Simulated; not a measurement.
# Fe3As3Al3, a composed functional: a self-consistent calculation at fixed positions

Program: an electronic-structure code (development build), plane waves with its own PAW datasets. The cell is a known structure type with other elements put in, at an estimated volume. It was generated, and needn't be a real material.

## Input

Lengths are in Å, energies in eV and positions fractional. Keys for the starting density, mixing and convergence are left out.

```yaml
crystal:
  lattice:
    - [6.236935, 0.0, 0.0]
    - [-3.118468, 5.401347, 0.0]
    - [0.0, 0.0, 3.529251]
  atoms:
    - { symbol: Fe, position: [0.2557, 0.0, 0.0] }
    - { symbol: Fe, position: [0.7443, 0.7443, 0.0] }
    - { symbol: Fe, position: [0.0, 0.2557, 0.0] }
    - { symbol: As, position: [0.3333, 0.6667, 0.0] }
    - { symbol: As, position: [0.6667, 0.3333, 0.0] }
    - { symbol: As, position: [0.0, 0.0, 0.5] }
    - { symbol: Al, position: [0.59, 0.0, 0.5] }
    - { symbol: Al, position: [0.41, 0.41, 0.5] }
    - { symbol: Al, position: [0.0, 0.59, 0.5] }
kpoints:
  mp_grid: { grid: [4, 4, 5], shift: [0.0, 0.0, 0.0] }
magnetization:
  spin_polarized: false
scf:
  occupations: { method: methfessel_paxton, width: 0.0537 }
  lower_state_search: "off"
hamiltonian:
  pseudopotentials: { kind: paw }
  xc: { exchange: slater, correlation: lyp }
basis:
  ecutwfc: 420
```

## Result

- Free energy: -28890.9243 eV per cell, -3210.1027 eV per atom (its zero depends on the PAW datasets)
- Energy extrapolated to zero smearing: -28890.9242 eV per cell
- Valence electrons: 102
- k-points at the start of the run: 21
- Spin: not polarised

Electrons near each atom are the smooth valence density's integral over a sphere (radii in Å: Fe 1.40, As 1.40, Al 1.40). The spheres may overlap, only waves up to 11 Å⁻¹ are summed, and the values aren't ionic charges.

| Atom | Electrons |
|---|---|
| Fe 1 | 16.21 |
| Fe 2 | 16.21 |
| Fe 3 | 16.21 |
| As 4 | 14.69 |
| As 5 | 14.69 |
| As 6 | 14.75 |
| Al 7 | 2.31 |
| Al 8 | 2.31 |
| Al 9 | 2.31 |

Long-wave Fourier components of the smooth valence density, as its integral over the cell times exp(-iG·r), in electrons:

| h k l | d, Å | Re | Im |
|---|---|---|---|
| 0 1 0 | 5.401 | 12.0 | 0.00 |
| 1 0 0 | 5.401 | 12.0 | 0.00 |
| 1 -1 0 | 5.401 | 12.0 | 0.00 |
| 0 0 1 | 3.529 | 46.0 | 0.00 |
| 1 1 0 | 3.119 | 17.6 | -23.3 |
| 2 -1 0 | 3.119 | 17.6 | 23.3 |
| 1 -2 0 | 3.119 | 17.6 | -23.3 |
| 0 1 1 | 2.954 | -9.04 | 0.00 |
| 0 1 -1 | 2.954 | -9.04 | 0.00 |
| 1 0 1 | 2.954 | -9.04 | 0.00 |
| 1 0 -1 | 2.954 | -9.04 | 0.00 |
| 1 -1 1 | 2.954 | -9.05 | 0.00 |
| 1 -1 -1 | 2.954 | -9.05 | 0.00 |
| 0 2 0 | 2.701 | -10.3 | 0.00 |

This state isn't known to be the ground state.
